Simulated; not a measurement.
# P8Pb8, PBEsol: a self-consistent calculation at fixed positions

Program: an electronic-structure code (development build), plane waves with its own PAW datasets. The cell is a slab in vacuum. It was generated, and needn't be a real material.

## Input

Lengths are in Å, energies in eV and positions fractional. Keys for the starting density, mixing and convergence are left out.

```yaml
crystal:
  lattice:
    - [7.118212, 0.0, 0.0]
    - [-1.496154, 13.055286, 0.0]
    - [0.0, 0.0, 23.25908254]
  atoms:
    - { symbol: P, position: [0.842176, 0.386647, 0.59012401] }
    - { symbol: P, position: [0.659228, 0.092214, 0.43712281] }
    - { symbol: P, position: [0.155448, 0.586042, 0.40491479] }
    - { symbol: P, position: [0.341252, 0.895788, 0.56324645] }
    - { symbol: Pb, position: [0.763935, 0.358411, 0.44328508] }
    - { symbol: Pb, position: [0.697473, 0.124827, 0.58982905] }
    - { symbol: Pb, position: [0.224209, 0.633117, 0.56208937] }
    - { symbol: Pb, position: [0.227559, 0.851301, 0.41494487] }
    - { symbol: Pb, position: [0.321326, 0.353009, 0.61940368] }
    - { symbol: Pb, position: [0.14287, 0.139147, 0.46628345] }
    - { symbol: Pb, position: [0.644887, 0.642068, 0.38059632] }
    - { symbol: Pb, position: [0.843947, 0.847173, 0.53626957] }
    - { symbol: P, position: [0.738874, 0.591077, 0.54152801] }
    - { symbol: P, position: [0.757346, 0.899764, 0.38618308] }
    - { symbol: P, position: [0.232129, 0.404673, 0.45710412] }
    - { symbol: P, position: [0.213322, 0.083185, 0.60818012] }
kpoints:
  mp_grid: { grid: [3, 2, 1], shift: [0.5, 0.5, 0.0] }
magnetization:
  spin_polarized: false
scf:
  occupations: { method: fermi_dirac }
hamiltonian:
  pseudopotentials: { kind: paw }
  xc: pbesol
basis:
  ecutwfc: 420
```

## Result

- Free energy: -99936.9378 eV per cell, -6246.0586 eV per atom (its zero depends on the PAW datasets)
- Energy extrapolated to zero smearing: -99936.6911 eV per cell
- Valence electrons: 152
- k-points at the start of the run: 3
- Spin: not polarised

Electrons near each atom are the smooth valence density's integral over a sphere (radii in Å: P 1.39, Pb 1.40). The spheres may overlap, only waves up to 11 Å⁻¹ are summed, and the values aren't ionic charges.

| Atom | Electrons |
|---|---|
| P 1 | 3.81 |
| P 2 | 3.82 |
| P 3 | 3.84 |
| P 4 | 3.83 |
| Pb 5 | 11.73 |
| Pb 6 | 11.74 |
| Pb 7 | 11.73 |
| Pb 8 | 11.74 |
| Pb 9 | 11.74 |
| Pb 10 | 11.74 |
| Pb 11 | 11.74 |
| Pb 12 | 11.74 |
| P 13 | 3.81 |
| P 14 | 3.83 |
| P 15 | 3.84 |
| P 16 | 3.84 |

Long-wave Fourier components of the smooth valence density, as its integral over the cell times exp(-iG·r), in electrons:

| h k l | d, Å | Re | Im |
|---|---|---|---|
| 0 0 1 | 23.259 | -131 | 0.70 |
| 0 1 0 | 13.055 | 0.05 | 1.24 |
| 0 0 2 | 11.630 | 77.6 | -1.18 |
| 0 1 1 | 11.384 | 13.8 | 0.04 |
| 0 1 -1 | 11.384 | -17.2 | -2.05 |
| 0 1 2 | 8.684 | -13.5 | -1.11 |
| 0 1 -2 | 8.684 | 24.1 | 1.91 |
| 0 0 3 | 7.753 | -16.7 | 1.20 |
| 1 0 0 | 7.072 | 3.94 | -0.94 |
| 1 0 1 | 6.766 | 1.74 | -0.33 |
| 1 0 -1 | 6.766 | -14.4 | 1.63 |
| 0 1 3 | 6.666 | -2.27 | 1.47 |
| 0 1 -3 | 6.666 | -13.9 | -0.76 |
| 1 -1 0 | 6.538 | 2.72 | 0.21 |

This state isn't known to be the ground state.
